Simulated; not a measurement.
# Ge3F9, a composed functional: a self-consistent calculation at fixed positions

Program: an electronic-structure code (development build), plane waves with its own PAW datasets. The cell is a known structure type with other elements put in, then strained and with its atoms displaced. It was generated, and needn't be a real material.

## Input

Lengths are in Å, energies in eV and positions fractional. Keys for the starting density, mixing and convergence are left out.

```yaml
crystal:
  lattice:
    - [2.575045, 4.526677, -0.026232]
    - [-2.56148, 4.518845, -0.045137]
    - [0.026381, -0.057501, 7.287659]
  atoms:
    - { symbol: Ge, position: [0.99469, 0.034002, 0.99157] }
    - { symbol: Ge, position: [0.340378, 0.343697, 0.659641] }
    - { symbol: Ge, position: [0.694626, 0.623085, 0.350461] }
    - { symbol: F, position: [0.677, 0.996799, 0.496146] }
    - { symbol: F, position: [0.311519, 0.647937, 0.495028] }
    - { symbol: F, position: [0.988993, 0.333864, 0.510299] }
    - { symbol: F, position: [0.178044, 0.668849, 0.152655] }
    - { symbol: F, position: [0.135921, 0.201637, 0.183884] }
    - { symbol: F, position: [0.669478, 0.146009, 0.181995] }
    - { symbol: F, position: [0.825139, 0.312474, 0.837046] }
    - { symbol: F, position: [0.357949, 0.823702, 0.849649] }
    - { symbol: F, position: [0.824375, 0.848975, 0.844463] }
kpoints:
  mp_grid: { grid: [4, 4, 3], shift: [0.0, 0.5, 0.5] }
magnetization:
  spin_polarized: false
scf:
  occupations: { method: fermi_dirac }
  lower_state_search: "off"
hamiltonian:
  pseudopotentials: { kind: paw }
  xc:
    exchange: { pbe: { weight: 1.0, kappa: 0.921, mu: 0.1218 } }
    correlation: lda
basis:
  ecutwfc: 420
```

## Result

- Free energy: -20120.6778 eV per cell, -1676.7231 eV per atom (its zero depends on the PAW datasets)
- Energy extrapolated to zero smearing: -20120.5712 eV per cell
- Valence electrons: 105
- k-points at the start of the run: 24
- Spin: not polarised

Electrons near each atom are the smooth valence density's integral over a sphere (radii in Å: Ge 1.40, F 0.96). The spheres may overlap, only waves up to 11 Å⁻¹ are summed, and the values aren't ionic charges.

| Atom | Electrons |
|---|---|
| Ge 1 | 14.04 |
| Ge 2 | 12.48 |
| Ge 3 | 12.45 |
| F 4 | 6.64 |
| F 5 | 6.67 |
| F 6 | 6.70 |
| F 7 | 6.60 |
| F 8 | 6.65 |
| F 9 | 6.60 |
| F 10 | 6.78 |
| F 11 | 6.65 |
| F 12 | 6.66 |

Long-wave Fourier components of the smooth valence density, as its integral over the cell times exp(-iG·r), in electrons:

| h k l | d, Å | Re | Im |
|---|---|---|---|
| 0 0 1 | 7.287 | -1.09 | 0.16 |
| 1 1 0 | 4.522 | 8.93 | 0.30 |
| 1 0 0 | 4.472 | 8.02 | 3.10 |
| 0 1 0 | 4.460 | 2.89 | -4.61 |
| 1 1 -1 | 3.870 | 25.5 | -3.51 |
| 0 1 -1 | 3.829 | 16.4 | -1.89 |
| 1 1 1 | 3.816 | 11.4 | -1.34 |
| 1 0 -1 | 3.814 | 10.8 | 1.71 |
| 1 0 1 | 3.809 | 23.5 | -3.04 |
| 0 1 1 | 3.781 | 26.1 | 2.19 |
| 0 0 2 | 3.643 | 3.54 | 3.47 |
| 1 1 -2 | 2.859 | -13.0 | -3.04 |
| 0 1 -2 | 2.841 | 29.7 | 1.08 |
| 1 0 -2 | 2.827 | 34.3 | -0.10 |

This state isn't known to be the ground state.
